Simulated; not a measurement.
# AuAgCs2I6, PBE: a self-consistent calculation at fixed positions

Program: an electronic-structure code (development build), plane waves with its own PAW datasets. The cell is a known structure type with other elements put in, then strained and with its atoms displaced. It was generated, and needn't be a real material.

## Input

Lengths are in Å, energies in eV and positions fractional. Keys for the starting density, mixing and convergence are left out.

```yaml
crystal:
  lattice:
    - [-0.039445, 7.947669, -0.09874]
    - [8.052844, -0.039445, 0.057057]
    - [3.964138, 4.027766, -6.049375]
  atoms:
    - { symbol: Au, position: [0.960378, 0.025416, 0.011557] }
    - { symbol: Ag, position: [0.472633, 0.454182, 0.02602] }
    - { symbol: Cs, position: [0.754722, 0.288183, 0.494464] }
    - { symbol: Cs, position: [0.263653, 0.757815, 0.511317] }
    - { symbol: I, position: [0.294411, 0.299914, 0.408674] }
    - { symbol: I, position: [0.731175, 0.71497, 0.578644] }
    - { symbol: I, position: [0.201328, 0.209745, 0.005655] }
    - { symbol: I, position: [0.216092, 0.79736, 0.979428] }
    - { symbol: I, position: [0.815291, 0.74119, 0.001474] }
    - { symbol: I, position: [0.798723, 0.237456, 0.017741] }
kpoints:
  mp_grid: { grid: [3, 3, 3], shift: [0.5, 0.5, 0.0] }
magnetization:
  spin_polarized: false
scf:
  occupations: { method: fermi_dirac }
  lower_state_search: "off"
hamiltonian:
  pseudopotentials: { kind: paw }
  xc: pbe
basis:
  ecutwfc: 420
```

## Result

- Free energy: -77161.4074 eV per cell, -7716.1407 eV per atom (its zero depends on the PAW datasets)
- Energy extrapolated to zero smearing: -77161.3987 eV per cell
- Valence electrons: 158
- k-points at the start of the run: 14
- Spin: not polarised

Electrons near each atom are the smooth valence density's integral over a sphere (radii in Å: Au 1.40, Ag 1.40, Cs 1.40, I 1.40). The spheres may overlap, only waves up to 11 Å⁻¹ are summed, and the values aren't ionic charges.

| Atom | Electrons |
|---|---|
| Au 1 | 18.50 |
| Ag 2 | 18.23 |
| Cs 3 | 6.68 |
| Cs 4 | 6.68 |
| I 5 | 15.28 |
| I 6 | 15.12 |
| I 7 | 15.28 |
| I 8 | 15.12 |
| I 9 | 15.16 |
| I 10 | 15.59 |

Long-wave Fourier components of the smooth valence density, as its integral over the cell times exp(-iG·r), in electrons:

| h k l | d, Å | Re | Im |
|---|---|---|---|
| 0 1 0 | 6.739 | -0.55 | -7.11 |
| 1 0 1 | 6.710 | 11.9 | 1.96 |
| 0 1 1 | 6.653 | -3.47 | -5.86 |
| 1 0 0 | 6.560 | 11.3 | 0.82 |
| 0 0 1 | 6.027 | 53.3 | -5.13 |
| 1 -1 0 | 5.683 | 49.2 | -4.86 |
| 1 1 1 | 5.629 | 50.7 | -0.81 |
| 1 -1 1 | 4.192 | 19.4 | -5.93 |
| 1 1 2 | 4.129 | 18.6 | -4.74 |
| 1 1 0 | 4.098 | 16.9 | 2.68 |
| 1 -1 -1 | 4.079 | 14.5 | 4.38 |
| 0 2 1 | 4.026 | 13.4 | -5.48 |
| 2 0 1 | 3.973 | 22.3 | 8.36 |
| 1 0 2 | 3.621 | 34.9 | 2.65 |

This state isn't known to be the ground state.
